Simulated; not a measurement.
# GeTi2S4, PBE: a self-consistent calculation at fixed positions

Program: an electronic-structure code (development build), plane waves with its own PAW datasets. The cell is a known structure type with other elements put in, then strained and with its atoms displaced. It was generated, and needn't be a real material.

## Input

Lengths are in Å, energies in eV and positions fractional. Keys for the starting density, mixing and convergence are left out.

```yaml
crystal:
  lattice:
    - [0.007382, 3.411568, -0.005978]
    - [5.933659, 0.012786, 0.039986]
    - [-2.99287, 1.709805, -5.953394]
  atoms:
    - { symbol: Ge, position: [0.000386, 0.996902, 0.004476] }
    - { symbol: Ti, position: [0.263692, 0.747771, 0.499445] }
    - { symbol: Ti, position: [0.754863, 0.244167, 0.49562] }
    - { symbol: S, position: [0.381796, 0.956414, 0.247036] }
    - { symbol: S, position: [0.611529, 0.05125, 0.758258] }
    - { symbol: S, position: [0.881497, 0.457269, 0.239547] }
    - { symbol: S, position: [0.129227, 0.542762, 0.745434] }
kpoints:
  mp_grid: { grid: [6, 4, 3], shift: [0.5, 0.0, 0.0] }
magnetization:
  spin_polarized: false
scf:
  occupations: { method: fermi_dirac, width: 0.0597 }
  lower_state_search: "off"
hamiltonian:
  pseudopotentials: { kind: paw }
  xc: pbe
basis:
  ecutwfc: 420
```

## Result

- Free energy: -12908.8617 eV per cell, -1844.1231 eV per atom (its zero depends on the PAW datasets)
- Energy extrapolated to zero smearing: -12908.8319 eV per cell
- Valence electrons: 62
- k-points at the start of the run: 36
- Spin: not polarised

Electrons near each atom are the smooth valence density's integral over a sphere (radii in Å: Ge 1.40, Ti 1.40, S 1.32). The spheres may overlap, only waves up to 11 Å⁻¹ are summed, and the values aren't ionic charges.

| Atom | Electrons |
|---|---|
| Ge 1 | 13.06 |
| Ti 2 | 11.03 |
| Ti 3 | 11.05 |
| S 4 | 5.57 |
| S 5 | 5.51 |
| S 6 | 5.43 |
| S 7 | 5.46 |

Long-wave Fourier components of the smooth valence density, as its integral over the cell times exp(-iG·r), in electrons:

| h k l | d, Å | Re | Im |
|---|---|---|---|
| 0 0 1 | 5.930 | -7.62 | -0.66 |
| 0 1 -1 | 5.332 | 11.9 | 0.48 |
| 0 1 0 | 5.282 | 12.1 | 0.02 |
| 0 1 -2 | 3.308 | 9.81 | 0.14 |
| 1 0 1 | 3.282 | 10.9 | -0.29 |
| 1 0 0 | 3.276 | 9.36 | -0.24 |
| 0 1 1 | 3.272 | 9.88 | -0.26 |
| 0 2 -1 | 2.967 | 18.7 | 1.37 |
| 0 0 2 | 2.965 | 13.6 | -0.40 |
| 1 1 0 | 2.963 | 18.7 | -0.22 |
| 1 -1 1 | 2.952 | 19.0 | -1.57 |
| 0 2 -2 | 2.666 | -11.4 | 0.99 |
| 1 1 -1 | 2.654 | 2.91 | 0.80 |
| 1 -1 2 | 2.652 | 3.09 | 0.27 |

This state isn't known to be the ground state.
